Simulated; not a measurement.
# Pt4Zr4Sn4, PBE: a self-consistent calculation at fixed positions

Program: an electronic-structure code (development build), plane waves with its own PAW datasets. The cell is a known structure type with other elements put in, then strained and with its atoms displaced. It was generated, and needn't be a real material.

## Input

Lengths are in Å, energies in eV and positions fractional. Keys for the starting density, mixing and convergence are left out.

```yaml
crystal:
  lattice:
    - [7.223504, 0.056706, 0.012485]
    - [0.033856, 4.291712, -0.00999]
    - [0.014372, -0.019261, 8.108995]
  atoms:
    - { symbol: Pt, position: [0.159164, 0.226627, 0.038935] }
    - { symbol: Pt, position: [0.365263, 0.720578, 0.58955] }
    - { symbol: Pt, position: [0.640283, 0.234477, 0.423139] }
    - { symbol: Pt, position: [0.877943, 0.730752, 0.935159] }
    - { symbol: Zr, position: [0.031757, 0.233783, 0.706874] }
    - { symbol: Zr, position: [0.460975, 0.753379, 0.192123] }
    - { symbol: Zr, position: [0.519389, 0.238162, 0.821696] }
    - { symbol: Zr, position: [0.977138, 0.780003, 0.318961] }
    - { symbol: Sn, position: [0.234079, 0.267334, 0.368423] }
    - { symbol: Sn, position: [0.255843, 0.77599, 0.87937] }
    - { symbol: Sn, position: [0.755009, 0.269855, 0.093022] }
    - { symbol: Sn, position: [0.740978, 0.73235, 0.643201] }
kpoints:
  mp_grid: { grid: [3, 4, 3], shift: [0.5, 0.0, 0.0] }
magnetization:
  spin_polarized: false
scf:
  occupations: { method: fermi_dirac }
  lower_state_search: "off"
hamiltonian:
  pseudopotentials: { kind: paw }
  xc: pbe
basis:
  ecutwfc: 420
```

## Result

- Free energy: -90931.1671 eV per cell, -7577.5973 eV per atom (its zero depends on the PAW datasets)
- Energy extrapolated to zero smearing: -90931.0935 eV per cell
- Valence electrons: 176
- k-points at the start of the run: 19
- Spin: not polarised

Electrons near each atom are the smooth valence density's integral over a sphere (radii in Å: Pt 1.40, Zr 1.40, Sn 1.40). The spheres may overlap, only waves up to 11 Å⁻¹ are summed, and the values aren't ionic charges.

| Atom | Electrons |
|---|---|
| Pt 1 | 17.11 |
| Pt 2 | 16.99 |
| Pt 3 | 16.83 |
| Pt 4 | 17.11 |
| Zr 5 | 9.90 |
| Zr 6 | 9.83 |
| Zr 7 | 9.97 |
| Zr 8 | 9.83 |
| Sn 9 | 12.47 |
| Sn 10 | 12.81 |
| Sn 11 | 12.52 |
| Sn 12 | 12.49 |

Long-wave Fourier components of the smooth valence density, as the integral over the cell of the density times exp(-iG·r), in electrons:

| h k l | d, Å | Re | Im |
|---|---|---|---|
| 0 0 1 | 8.109 | 7.05 | 6.31 |
| 1 0 0 | 7.223 | -0.11 | -3.83 |
| 1 0 1 | 5.403 | 22.2 | -1.87 |
| 1 0 -1 | 5.384 | 20.3 | -2.20 |
| 0 1 0 | 4.291 | 0.43 | -0.32 |
| 0 0 2 | 4.054 | 13.7 | 6.36 |
| 0 1 -1 | 3.800 | 22.8 | -0.72 |
| 0 1 1 | 3.785 | -18.1 | -3.68 |
| 1 1 0 | 3.715 | 1.89 | -2.54 |
| 1 -1 0 | 3.664 | 1.95 | -2.73 |
| 2 0 0 | 3.611 | -19.6 | 0.52 |
| 1 0 2 | 3.541 | 8.49 | 7.15 |
| 1 0 -2 | 3.530 | -2.11 | -4.70 |
| 1 1 -1 | 3.380 | -11.9 | -3.88 |

This state isn't known to be the ground state.
